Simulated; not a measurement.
# Ba2CaWO6, PBE with spin-orbit coupling: a self-consistent calculation at fixed positions

Program: an electronic-structure code (development build), plane waves with its own PAW datasets. The cell is strained, with displaced atoms. It was generated, and needn't be a real material. It carries a charge of -1 e.

## Input

Lengths are in Å, energies in eV and positions fractional. Keys for the starting density, mixing and convergence are left out.

```yaml
crystal:
  lattice:
    - [-0.0021, 5.913968, 0.007895]
    - [5.894717, -0.0021, 0.02741]
    - [2.926916, 2.950348, -4.150295]
  atoms:
    - { symbol: Ba, position: [0.759019, 0.232646, 0.495316] }
    - { symbol: Ba, position: [0.275436, 0.70518, 0.51812] }
    - { symbol: Ca, position: [0.94163, 0.942371, 0.048985] }
    - { symbol: W, position: [0.522416, 0.499759, 0.993212] }
    - { symbol: O, position: [0.237191, 0.226933, 0.495232] }
    - { symbol: O, position: [0.706134, 0.734315, 0.549328] }
    - { symbol: O, position: [0.297838, 0.27607, 0.026005] }
    - { symbol: O, position: [0.266086, 0.736055, 0.010759] }
    - { symbol: O, position: [0.734865, 0.744376, 0.004372] }
    - { symbol: O, position: [0.743225, 0.284369, 0.988855] }
kpoints:
  mp_grid: { grid: [4, 4, 4], shift: [0.0, 0.0, 0.5] }
magnetization:
  noncollinear: true
  spin_orbit: true
scf:
  occupations: { method: fermi_dirac }
hamiltonian:
  pseudopotentials: { kind: paw_fr }
  xc: pbe
total_charge: -1
basis:
  ecutwfc: 420
```

## Result

- Free energy: -27537.4466 eV per cell, -2753.7447 eV per atom (its zero depends on the PAW datasets)
- Energy extrapolated to zero smearing: -27537.3830 eV per cell
- Valence electrons: 81
- k-points at the start of the run: 32
- Spin: spinor wavefunctions, with every site's spin moment under 0.01 μB

Electrons near each atom are the smooth valence density's integral over a sphere (radii in Å: Ba 1.40, Ca 1.40, W 1.40, O 0.95). The spheres may overlap, only waves up to 11 Å⁻¹ are summed, and the values aren't ionic charges.

| Atom | Electrons |
|---|---|
| Ba 1 | 7.43 |
| Ba 2 | 7.45 |
| Ca 3 | 9.35 |
| W 4 | 14.07 |
| O 5 | 5.67 |
| O 6 | 5.84 |
| O 7 | 5.88 |
| O 8 | 5.70 |
| O 9 | 5.85 |
| O 10 | 5.83 |

Long-wave Fourier components of the smooth valence density, as the integral over the cell of the density times exp(-iG·r), in electrons:

| h k l | d, Å | Re | Im |
|---|---|---|---|
| 0 1 0 | 4.834 | -6.74 | 2.73 |
| 1 0 0 | 4.829 | -7.74 | 4.17 |
| 1 0 1 | 4.817 | -6.29 | 1.85 |
| 0 1 1 | 4.792 | -7.30 | 0.55 |
| 1 -1 0 | 4.176 | 17.0 | 1.77 |
| 1 1 1 | 4.173 | 16.7 | 4.78 |
| 0 0 1 | 4.168 | 16.2 | -0.83 |
| 1 1 0 | 2.962 | 9.79 | 1.29 |
| 1 -1 1 | 2.957 | 9.81 | -5.37 |
| 2 0 1 | 2.957 | 10.7 | 3.83 |
| 0 2 1 | 2.947 | 10.0 | 8.85 |
| 1 -1 -1 | 2.943 | 10.3 | -2.77 |
| 1 1 2 | 2.937 | 11.7 | 2.14 |
| 2 1 1 | 2.523 | 1.67 | 3.34 |

This state isn't known to be the ground state.
